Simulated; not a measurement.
# Si4Os4Nd2, r2SCAN: a self-consistent calculation at fixed positions

Program: an electronic-structure code (development build), plane waves with its own PAW datasets. The cell is a slab in vacuum. It was generated, and needn't be a real material.

## Input

Lengths are in Å, energies in eV and positions fractional. Keys for the starting density, mixing and convergence are left out.

```yaml
crystal:
  lattice:
    - [6.095483, 0.0, 0.0]
    - [-0.222617, -5.759256, 0.0]
    - [0.0, 0.0, 20.90111453]
  atoms:
    - { symbol: Si, position: [0.265979, 0.307857, 0.40667688] }
    - { symbol: Si, position: [0.748285, 0.554615, 0.5344158] }
    - { symbol: Si, position: [0.231695, 0.958306, 0.46501028] }
    - { symbol: Si, position: [0.751361, 0.212218, 0.59332312] }
    - { symbol: Os, position: [0.520639, 0.638859, 0.4354492] }
    - { symbol: Os, position: [0.027379, 0.876847, 0.56478037] }
    - { symbol: Os, position: [0.001514, 0.616261, 0.4340997] }
    - { symbol: Os, position: [0.505257, 0.905403, 0.56347973] }
    - { symbol: Nd, position: [0.772325, 0.139614, 0.43976373] }
    - { symbol: Nd, position: [0.259106, 0.419811, 0.55657013] }
kpoints:
  mp_grid: { grid: [3, 3, 1], shift: [0.0, 0.5, 0.0] }
magnetization:
  spin_polarized: false
scf:
  occupations: { method: gaussian, width: 0.0283 }
hamiltonian:
  pseudopotentials: { kind: paw }
  xc: r2scan
efield:
  axis: 3
  dipole_correction: true
basis:
  ecutwfc: 500
```

## Result

- Free energy: -62826.8090 eV per cell, -6282.6809 eV per atom (its zero depends on the PAW datasets)
- Energy extrapolated to zero smearing: -62826.7957 eV per cell
- Valence electrons: 108
- k-points at the start of the run: 5
- Spin: not polarised

Electrons near each atom are the smooth valence density's integral over a sphere (radii in Å: Si 1.40, Os 1.40, Nd 1.40). The spheres may overlap, only waves up to 11 Å⁻¹ are summed, and the values aren't ionic charges.

| Atom | Electrons |
|---|---|
| Si 1 | 3.40 |
| Si 2 | 3.61 |
| Si 3 | 3.64 |
| Si 4 | 3.42 |
| Os 5 | 14.65 |
| Os 6 | 14.65 |
| Os 7 | 14.69 |
| Os 8 | 14.68 |
| Nd 9 | 11.46 |
| Nd 10 | 11.47 |

Long-wave Fourier components of the smooth valence density, as its integral over the cell times exp(-iG·r), in electrons:

| h k l | d, Å | Re | Im |
|---|---|---|---|
| 0 0 1 | 20.901 | -97.7 | -0.51 |
| 0 0 2 | 10.451 | 70.4 | 0.75 |
| 0 0 3 | 6.967 | -34.4 | -0.61 |
| 1 0 0 | 6.091 | 0.87 | -0.32 |
| 1 0 1 | 5.848 | 3.97 | -0.47 |
| 1 0 -1 | 5.848 | -5.46 | 1.21 |
| 0 1 0 | 5.759 | -0.77 | 19.3 |
| 0 1 1 | 5.552 | 0.51 | -8.20 |
| 0 1 -1 | 5.552 | 0.89 | -27.7 |
| 1 0 2 | 5.262 | -8.76 | 1.01 |
| 1 0 -2 | 5.262 | 9.59 | -2.03 |
| 0 0 4 | 5.225 | -0.60 | 0.10 |
| 0 1 2 | 5.044 | -0.17 | -2.88 |
| 0 1 -2 | 5.044 | -0.91 | 30.8 |

This state isn't known to be the ground state.
